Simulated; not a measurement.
# ScFe, r2SCAN: a self-consistent calculation at fixed positions

Program: an electronic-structure code (development build), plane waves with its own PAW datasets. The cell is a known structure type with other elements put in, then strained and with its atoms displaced. It was generated, and needn't be a real material.

## Input

Lengths are in Å, energies in eV and positions fractional. Keys for the starting density, mixing and convergence are left out.

```yaml
crystal:
  lattice:
    - [3.021337, -0.031477, -0.006182]
    - [-0.031477, 3.036041, -0.006237]
    - [-0.006182, -0.006237, 3.053957]
  atoms:
    - { symbol: Sc, position: [0.480689, 0.492205, 0.462788] }
    - { symbol: Fe, position: [0.05785, 0.015136, 0.019699] }
kpoints:
  mp_grid: { grid: [6, 6, 6], shift: [0.5, 0.0, 0.0] }
magnetization:
  spin_polarized: false
scf:
  occupations: { method: fermi_dirac }
  lower_state_search: "off"
hamiltonian:
  pseudopotentials: { kind: paw }
  xc: r2scan
basis:
  ecutwfc: 500
```

## Result

- Free energy: -6625.6105 eV per cell, -3312.8053 eV per atom (its zero depends on the PAW datasets)
- Energy extrapolated to zero smearing: -6625.5667 eV per cell
- Valence electrons: 27
- k-points at the start of the run: 108
- Spin: not polarised

Electrons near each atom are the smooth valence density's integral over a sphere (radii in Å: Sc 1.40, Fe 1.40). The spheres may overlap, only waves up to 11 Å⁻¹ are summed, and the values aren't ionic charges.

| Atom | Electrons |
|---|---|
| Sc 1 | 10.09 |
| Fe 2 | 15.95 |

Long-wave Fourier components of the smooth valence density, as its integral over the cell times exp(-iG·r), in electrons:

| h k l | d, Å | Re | Im |
|---|---|---|---|
| 0 0 1 | 3.054 | 5.24 | -2.96 |
| 0 1 0 | 3.035 | 5.11 | -1.42 |
| 1 0 0 | 3.021 | 4.43 | -4.91 |
| 1 -1 0 | 2.164 | 13.2 | -2.08 |
| 0 1 -1 | 2.157 | 13.4 | -0.56 |
| 1 0 -1 | 2.152 | 13.2 | -2.65 |
| 0 1 1 | 2.148 | 13.0 | -0.72 |
| 1 0 1 | 2.143 | 12.1 | -2.66 |
| 1 1 0 | 2.119 | 12.3 | -3.20 |
| 1 -1 1 | 1.766 | 3.55 | -3.81 |
| 1 -1 -1 | 1.766 | 3.92 | -0.52 |
| 1 1 -1 | 1.746 | 3.53 | -2.16 |
| 1 1 1 | 1.736 | 2.97 | -5.22 |
| 0 0 2 | 1.527 | 8.09 | -0.37 |

This state isn't known to be the ground state.
